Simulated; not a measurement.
# SnHgK2Se4, r2SCAN: a self-consistent calculation at fixed positions

Program: an electronic-structure code (development build), plane waves with its own PAW datasets. The cell is strained, with displaced atoms. It was generated, and needn't be a real material.

## Input

Lengths are in Å, energies in eV and positions fractional. Keys for the starting density, mixing and convergence are left out.

```yaml
crystal:
  lattice:
    - [-4.025805, 3.968091, 3.466069]
    - [4.018154, -3.930887, 3.413996]
    - [3.984054, 3.889136, -3.422878]
  atoms:
    - { symbol: Sn, position: [0.49512, 0.495957, 0.001254], spin: 0.125 }
    - { symbol: Hg, position: [0.998575, 0.988993, 0.997558], spin: 0.125 }
    - { symbol: K, position: [0.493101, 0.98372, 0.489072], spin: 0.125 }
    - { symbol: K, position: [0.994408, 0.487408, 0.503525], spin: 0.125 }
    - { symbol: Se, position: [0.56353, 0.567066, 0.645678], spin: 0.125 }
    - { symbol: Se, position: [0.438391, 0.090142, 0.989866], spin: 0.125 }
    - { symbol: Se, position: [0.904349, 0.904056, 0.337841], spin: 0.125 }
    - { symbol: Se, position: [0.087437, 0.449202, 0.005259], spin: 0.125 }
kpoints:
  mp_grid: { grid: [4, 4, 3], shift: [0.0, 0.5, 0.0] }
magnetization:
  spin_polarized: true
scf:
  occupations: { method: fermi_dirac, width: 0.0982 }
hamiltonian:
  pseudopotentials: { kind: paw }
  xc: r2scan
basis:
  ecutwfc: 500
total_charge: -1.0
```

## Result

- Free energy: -44861.5604 eV per cell, -5607.6950 eV per atom (its zero depends on the PAW datasets)
- Energy extrapolated to zero smearing: -44861.5054 eV per cell
- Valence electrons: 117
- k-points at the start of the run: 24
- Spin: collinear, with every site's spin moment under 0.01 μB

Electrons near each atom are the smooth valence density's integral over a sphere (radii in Å: Sn 1.40, Hg 1.40, K 1.40, Se 1.40). The spheres may overlap, only waves up to 11 Å⁻¹ are summed, and the values aren't ionic charges.

| Atom | Electrons |
|---|---|
| Sn 1 | 12.41 |
| Hg 2 | 18.68 |
| K 3 | 7.86 |
| K 4 | 7.85 |
| Se 5 | 15.14 |
| Se 6 | 15.16 |
| Se 7 | 15.19 |
| Se 8 | 15.12 |

Long-wave Fourier components of the smooth valence density, as its integral over the cell times exp(-iG·r), in electrons:

| h k l | d, Å | Re | Im |
|---|---|---|---|
| 1 -1 0 | 5.636 | 25.3 | -0.66 |
| 0 0 1 | 5.577 | 26.5 | -0.55 |
| 1 0 -1 | 5.222 | 3.95 | 0.09 |
| 0 1 0 | 5.211 | 2.82 | 2.79 |
| 1 0 0 | 5.204 | 3.25 | 0.49 |
| 0 1 -1 | 5.148 | 3.24 | 0.21 |
| 1 -1 -1 | 4.001 | 6.43 | -1.79 |
| 1 -1 1 | 3.928 | 7.84 | -2.75 |
| 1 1 -1 | 3.440 | -12.8 | 4.51 |
| 2 -1 -1 | 3.185 | 5.17 | 31.8 |
| 1 -2 0 | 3.167 | 7.28 | -34.5 |
| 2 -1 0 | 3.162 | 4.26 | 31.7 |
| 0 1 1 | 3.159 | 6.87 | -30.6 |
| 1 0 -2 | 3.151 | 3.61 | -30.3 |

This state isn't known to be the ground state.
